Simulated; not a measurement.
# F6VHf, r2SCAN +U: a self-consistent calculation at fixed positions

Program: an electronic-structure code (development build), plane waves with its own PAW datasets. The cell is strained, with displaced atoms. It was generated, and needn't be a real material.

## Input

Lengths are in Å, energies in eV and positions fractional. Keys for the starting density, mixing and convergence are left out.

```yaml
crystal:
  lattice:
    - [-0.073788, 4.296456, 4.188808]
    - [4.112712, 0.128902, 3.986118]
    - [4.012166, 3.99322, 0.229448]
  atoms:
    - { symbol: F, position: [0.254584, 0.246712, 0.76736] }
    - { symbol: F, position: [0.716731, 0.765176, 0.286162] }
    - { symbol: F, position: [0.765184, 0.235308, 0.235498] }
    - { symbol: F, position: [0.258793, 0.732919, 0.764328] }
    - { symbol: F, position: [0.233772, 0.767965, 0.236576] }
    - { symbol: F, position: [0.781899, 0.23376, 0.75514] }
    - { symbol: V, position: [0.497045, 0.483736, 0.499217] }
    - { symbol: Hf, position: [0.980731, 0.020935, 0.014005] }
kpoints:
  mp_grid: { grid: [4, 4, 4], shift: [0.5, 0.0, 0.0] }
magnetization:
  spin_polarized: true
scf:
  occupations: { method: gaussian, width: 0.0658 }
hamiltonian:
  pseudopotentials: { kind: paw }
  xc: r2scan
  hubbard:
    projectors: all-electron-ortho-atomic
    sites: [{ species: V, l: d, u_eff: 1.87 }]
basis:
  ecutwfc: 500
```

## Result

- Free energy: -23518.9982 eV per cell, -2939.8748 eV per atom (its zero depends on the PAW datasets)
- Energy extrapolated to zero smearing: -23518.9982 eV per cell
- Valence electrons: 81
- k-points at the start of the run: 32
- Spin: collinear
- Total spin moment of the cell: about 3.0 μB

Electrons near each atom are the smooth valence density's integral over a sphere (radii in Å: F 0.96, V 1.40, Hf 1.40). The spheres may overlap, only waves up to 11 Å⁻¹ are summed, and the values aren't ionic charges. The spin moments are the program's own, from other spheres that don't overlap.

| Atom | Electrons | Spin moment, μB |
|---|---|---|
| F 1 | 6.84 | 0.02 |
| F 2 | 6.79 | 0.01 |
| F 3 | 6.91 | 0.00 |
| F 4 | 6.74 | 0.01 |
| F 5 | 6.81 | 0.00 |
| F 6 | 6.84 | 0.00 |
| V 7 | 12.25 | 2.12 |
| Hf 8 | 24.94 | 0.01 |

Eigenvalues of the Hubbard occupation matrices (spin up; spin down):

- V 7 3d: 0.08 0.11 0.99 0.99 0.99; 0.02 0.03 0.03 0.07 0.10

Long-wave Fourier components of the smooth valence density, as its integral over the cell times exp(-iG·r), in electrons:

| h k l | d, Å | Re | Im |
|---|---|---|---|
| 1 0 0 | 4.896 | 11.4 | 2.00 |
| 1 1 1 | 4.784 | 13.0 | -3.29 |
| 0 1 0 | 4.575 | 12.6 | -3.68 |
| 0 0 1 | 4.428 | 11.7 | -1.68 |
| 0 1 1 | 4.096 | 41.6 | -6.87 |
| 1 0 1 | 4.060 | 42.5 | -0.73 |
| 1 1 0 | 3.956 | 41.8 | -0.07 |
| 2 1 1 | 2.998 | 14.9 | 2.17 |
| 1 -1 0 | 2.948 | 14.1 | 7.36 |
| 1 2 1 | 2.860 | 13.7 | -2.08 |
| 1 0 -1 | 2.831 | 14.2 | 0.90 |
| 1 1 2 | 2.823 | 13.5 | -5.25 |
| 0 1 -1 | 2.692 | 13.6 | 0.04 |
| 2 0 1 | 2.550 | 2.00 | 2.40 |

This state isn't known to be the ground state.
